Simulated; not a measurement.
# Mn2Br6Cs2, r2SCAN: a self-consistent calculation at fixed positions

Program: an electronic-structure code (development build), plane waves with its own PAW datasets. The cell matches entry 1532232 of the Crystallography Open Database, at 1.009 times its volume per atom.

## Input

Lengths are in Å, energies in eV and positions fractional. Keys for the starting density, mixing and convergence are left out.

```yaml
crystal:
  lattice:
    - [7.64140861, 0.0, 0.0]
    - [-3.82070431, 6.61765245, 0.0]
    - [0.0, 0.0, 6.5390316]
  atoms:
    - { symbol: Mn, position: [0.0, 0.0, 0.0] }
    - { symbol: Mn, position: [0.0, 0.0, 0.5] }
    - { symbol: Br, position: [0.153, 0.306, 0.25] }
    - { symbol: Br, position: [0.847, 0.153, 0.75] }
    - { symbol: Br, position: [0.694, 0.847, 0.25] }
    - { symbol: Br, position: [0.847, 0.694, 0.75] }
    - { symbol: Br, position: [0.153, 0.847, 0.25] }
    - { symbol: Br, position: [0.306, 0.153, 0.75] }
    - { symbol: Cs, position: [0.3333, 0.6667, 0.75] }
    - { symbol: Cs, position: [0.6666, 0.3333, 0.25] }
kpoints:
  mp_grid: { grid: [3, 3, 3], shift: [0.0, 0.0, 0.0] }
magnetization:
  spin_polarized: false
scf:
  occupations: { method: fermi_dirac }
  lower_state_search: "off"
hamiltonian:
  pseudopotentials: { kind: paw }
  xc: r2scan
basis:
  ecutwfc: 500
```

## Result

- Free energy: -35946.5389 eV per cell, -3594.6539 eV per atom (its zero depends on the PAW datasets)
- Energy extrapolated to zero smearing: -35946.3661 eV per cell
- Valence electrons: 90
- k-points at the start of the run: 8
- Spin: not polarised

Electrons near each atom are the smooth valence density's integral over a sphere (radii in Å: Mn 1.40, Br 1.40, Cs 1.40). The spheres may overlap, only waves up to 11 Å⁻¹ are summed, and the values aren't ionic charges.

| Atom | Electrons |
|---|---|
| Mn 1 | 14.16 |
| Mn 2 | 14.16 |
| Br 3 | 6.12 |
| Br 4 | 6.12 |
| Br 5 | 6.12 |
| Br 6 | 6.12 |
| Br 7 | 6.12 |
| Br 8 | 6.12 |
| Cs 9 | 6.67 |
| Cs 10 | 6.67 |

Long-wave Fourier components of the smooth valence density, as its integral over the cell times exp(-iG·r), in electrons:

| h k l | d, Å | Re | Im |
|---|---|---|---|
| 1 0 0 | 6.618 | 29.9 | 0.00 |
| 1 -1 0 | 6.618 | 29.9 | 0.00 |
| 0 1 0 | 6.618 | 29.9 | 0.00 |
| 1 0 1 | 4.651 | 2.51 | 0.00 |
| 1 0 -1 | 4.651 | -2.51 | 0.00 |
| 1 -1 1 | 4.651 | -2.51 | 0.00 |
| 1 -1 -1 | 4.651 | 2.51 | 0.00 |
| 0 1 1 | 4.651 | -2.51 | 0.00 |
| 0 1 -1 | 4.651 | 2.51 | 0.00 |
| 2 -1 0 | 3.821 | 24.3 | 0.01 |
| 1 1 0 | 3.821 | 24.3 | 0.00 |
| 1 -2 0 | 3.821 | 24.3 | 0.00 |
| 2 0 0 | 3.309 | 8.44 | 0.00 |
| 2 -2 0 | 3.309 | 8.44 | 0.00 |

This state isn't known to be the ground state.
